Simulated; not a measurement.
# Os4W, a composed functional: a self-consistent calculation at fixed positions

Program: an electronic-structure code (development build), plane waves with its own PAW datasets. The cell is a known structure type with other elements put in, at an estimated volume. It was generated, and needn't be a real material.

## Input

Lengths are in Å, energies in eV and positions fractional. Keys for the starting density, mixing and convergence are left out.

```yaml
crystal:
  lattice:
    - [0.0, 0.0, 3.797087]
    - [3.061822, -3.061822, 1.898544]
    - [3.061822, 3.061822, -1.898544]
  atoms:
    - { symbol: Os, position: [0.4, 0.8, 0.6] }
    - { symbol: Os, position: [0.2, 0.4, 0.8] }
    - { symbol: Os, position: [0.6, 0.2, 0.4] }
    - { symbol: Os, position: [0.8, 0.6, 0.2] }
    - { symbol: W, position: [0.0, 0.0, 0.0] }
kpoints:
  mp_grid: { grid: [3, 3, 3], shift: [0, 0, 0] }
magnetization:
  spin_polarized: false
scf:
  occupations: { method: fermi_dirac, width: 0.0668 }
hamiltonian:
  pseudopotentials: { kind: paw }
  xc: { preset: r2scan0, exx: 0.234 }
basis:
  ecutwfc: 500
```

## Result

The hybrid ran on the mesh above. Its free energy and density were then corrected to a 6×4×4 mesh, by adding the change that an r2SCAN run showed between the two meshes.

- Free energy: -55967.9961 eV per cell, -11193.5992 eV per atom (its zero depends on the PAW datasets)
- Valence electrons: 78
- k-points at the start of the run: 6
- Spin: not polarised

Electrons near each atom are the smooth valence density's integral over a sphere (radii in Å: Os 1.40, W 1.40). The spheres may overlap, only waves up to 11 Å⁻¹ are summed, and the values aren't ionic charges.

| Atom | Electrons |
|---|---|
| Os 1 | 15.20 |
| Os 2 | 15.20 |
| Os 3 | 15.20 |
| Os 4 | 15.20 |
| W 5 | 12.72 |

Long-wave Fourier components of the smooth valence density, as its integral over the cell times exp(-iG·r), in electrons:

| h k l | d, Å | Re | Im |
|---|---|---|---|
| 0 0 1 | 4.330 | -1.98 | 0.00 |
| 0 1 0 | 4.330 | -1.98 | 0.00 |
| 1 0 -1 | 3.227 | -1.84 | 0.00 |
| 1 1 -1 | 3.227 | -1.84 | 0.00 |
| 1 0 0 | 3.227 | -1.83 | 0.00 |
| 1 1 0 | 3.227 | -1.83 | 0.00 |
| 0 1 1 | 3.062 | -1.86 | 0.00 |
| 0 1 -1 | 3.062 | -1.85 | 0.00 |
| 1 0 1 | 2.221 | 28.9 | 0.00 |
| 1 0 -2 | 2.221 | -1.42 | 0.00 |
| 1 1 1 | 2.221 | -1.41 | 0.00 |
| 1 1 -2 | 2.221 | 28.9 | 0.00 |
| 1 2 0 | 2.221 | 28.9 | 0.00 |
| 1 2 -1 | 2.221 | -1.42 | 0.00 |

This state isn't known to be the ground state.
